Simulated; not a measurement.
# Ir2CBCe, PBE: a self-consistent calculation at fixed positions

Program: an electronic-structure code (development build), plane waves with its own PAW datasets. The cell is a crystal's, with a point defect. It was generated, and needn't be a real material.

## Input

Lengths are in Å, energies in eV and positions fractional. Keys for the starting density, mixing and convergence are left out.

```yaml
crystal:
  lattice:
    - [-0.092798, 3.846836, 0.080875]
    - [3.800119, -0.092798, -0.037832]
    - [1.90456, 1.768208, -5.26267]
  atoms:
    - { symbol: Ir, position: [0.740691, 0.250246, 0.504872] }
    - { symbol: Ir, position: [0.249175, 0.741881, 0.504153] }
    - { symbol: C, position: [0.980566, 0.990295, 0.023442] }
    - { symbol: B, position: [0.871743, 0.85247, 0.28619] }
    - { symbol: Ce, position: [0.504512, 0.502948, 0.996585] }
kpoints:
  mp_grid: { grid: [5, 5, 4], shift: [0.5, 0.5, 0.5] }
magnetization:
  spin_polarized: false
scf:
  occupations: { method: fermi_dirac }
  lower_state_search: "off"
hamiltonian:
  pseudopotentials: { kind: paw }
  xc: pbe
basis:
  ecutwfc: 420
```

## Result

- Free energy: -30852.5375 eV per cell, -6170.5075 eV per atom (its zero depends on the PAW datasets)
- Energy extrapolated to zero smearing: -30852.4617 eV per cell
- Valence electrons: 53
- k-points at the start of the run: 50
- Spin: not polarised

Electrons near each atom are the smooth valence density's integral over a sphere (radii in Å: Ir 1.40, C 1.06, B 1.15, Ce 1.40). The spheres may overlap, only waves up to 11 Å⁻¹ are summed, and the values aren't ionic charges.

| Atom | Electrons |
|---|---|
| Ir 1 | 16.05 |
| Ir 2 | 16.04 |
| C 3 | 3.91 |
| B 4 | 3.70 |
| Ce 5 | 9.29 |

Long-wave Fourier components of the smooth valence density, as its integral over the cell times exp(-iG·r), in electrons:

| h k l | d, Å | Re | Im |
|---|---|---|---|
| 0 0 1 | 5.280 | -16.9 | -1.76 |
| 1 0 0 | 3.658 | -2.58 | 1.74 |
| 0 1 1 | 3.593 | -1.29 | -1.54 |
| 1 0 1 | 3.563 | -1.51 | -1.41 |
| 0 1 0 | 3.552 | -2.58 | 1.59 |
| 1 -1 0 | 2.767 | -10.9 | -0.22 |
| 1 0 -1 | 2.650 | -2.00 | 1.34 |
| 0 0 2 | 2.640 | 21.6 | -0.87 |
| 1 1 1 | 2.638 | -10.6 | -0.58 |
| 0 1 2 | 2.605 | -2.93 | -1.02 |
| 0 1 -1 | 2.558 | -1.88 | 0.97 |
| 1 0 2 | 2.544 | -2.61 | -0.71 |
| 1 -1 -1 | 2.495 | 20.9 | 1.83 |
| 1 -1 1 | 2.409 | 19.6 | -1.24 |

This state isn't known to be the ground state.
